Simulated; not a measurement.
# O2NaCu, a composed functional: a self-consistent calculation at fixed positions

Program: an electronic-structure code (development build), plane waves with its own PAW datasets. The cell matches entry 1527508 of the Crystallography Open Database, at 0.968 times its volume per atom.

## Input

Lengths are in Å, energies in eV and positions fractional. Keys for the starting density, mixing and convergence are left out.

```yaml
crystal:
  lattice:
    - [2.71831835, 0.0, 0.0]
    - [-4.07783363, 5.18945569, 0.0]
    - [-1.36062319, -0.0332074, 3.14253626]
  atoms:
    - { symbol: O, position: [0.805, 0.23, 0.92] }
    - { symbol: O, position: [0.195, 0.77, 0.08] }
    - { symbol: Na, position: [0.5, 0.5, 0.5] }
    - { symbol: Cu, position: [0.0, 0.0, 0.0], spin: 1.0 }
kpoints:
  mp_grid: { grid: [5, 2, 4], shift: [0, 0, 0] }
magnetization:
  spin_polarized: true
scf:
  occupations: { method: fermi_dirac }
hamiltonian:
  pseudopotentials: { kind: paw }
  xc: { exchange: pbesol, correlation: pbesol, exx: { coeff: 0.179 } }
basis:
  ecutwfc: 420
```

## Result

The hybrid ran on the mesh above. Its free energy and density were then corrected to a 9×4×6 mesh, by adding the change that a PBEsol run showed between the two meshes.

- Free energy: -9196.9048 eV per cell, -2299.2262 eV per atom (its zero depends on the PAW datasets)
- Valence electrons: 40
- k-points at the start of the run: 22
- Spin: collinear, with every site's spin moment under 0.01 μB

Electrons near each atom are the smooth valence density's integral over a sphere (radii in Å: O 0.95, Na 1.40, Cu 1.40). The spheres may overlap, only waves up to 11 Å⁻¹ are summed, and the values aren't ionic charges.

| Atom | Electrons |
|---|---|
| O 1 | 5.67 |
| O 2 | 5.67 |
| Na 3 | 8.52 |
| Cu 4 | 19.91 |

Long-wave Fourier components of the smooth valence density, as its integral over the cell times exp(-iG·r), in electrons:

| h k l | d, Å | Re | Im |
|---|---|---|---|
| 0 1 0 | 5.189 | 10.5 | 0.00 |
| 0 0 1 | 3.143 | 15.9 | 0.00 |
| 0 1 -1 | 2.701 | 17.0 | 0.00 |
| 0 1 1 | 2.675 | 24.7 | 0.00 |
| 0 2 0 | 2.595 | 11.8 | 0.00 |
| 1 -1 -1 | 2.429 | 2.61 | 0.00 |
| 1 -2 0 | 2.428 | 2.61 | 0.00 |
| 1 -2 -1 | 2.424 | 12.2 | 0.00 |
| 1 -1 0 | 2.423 | 12.2 | 0.00 |
| 1 0 -1 | 2.028 | 21.6 | 0.00 |
| 1 -3 0 | 2.027 | 21.5 | 0.00 |
| 1 -3 -1 | 2.020 | 8.15 | 0.00 |
| 1 0 0 | 2.019 | 8.15 | 0.00 |
| 0 2 -1 | 2.011 | 0.23 | 0.00 |

This state isn't known to be the ground state.
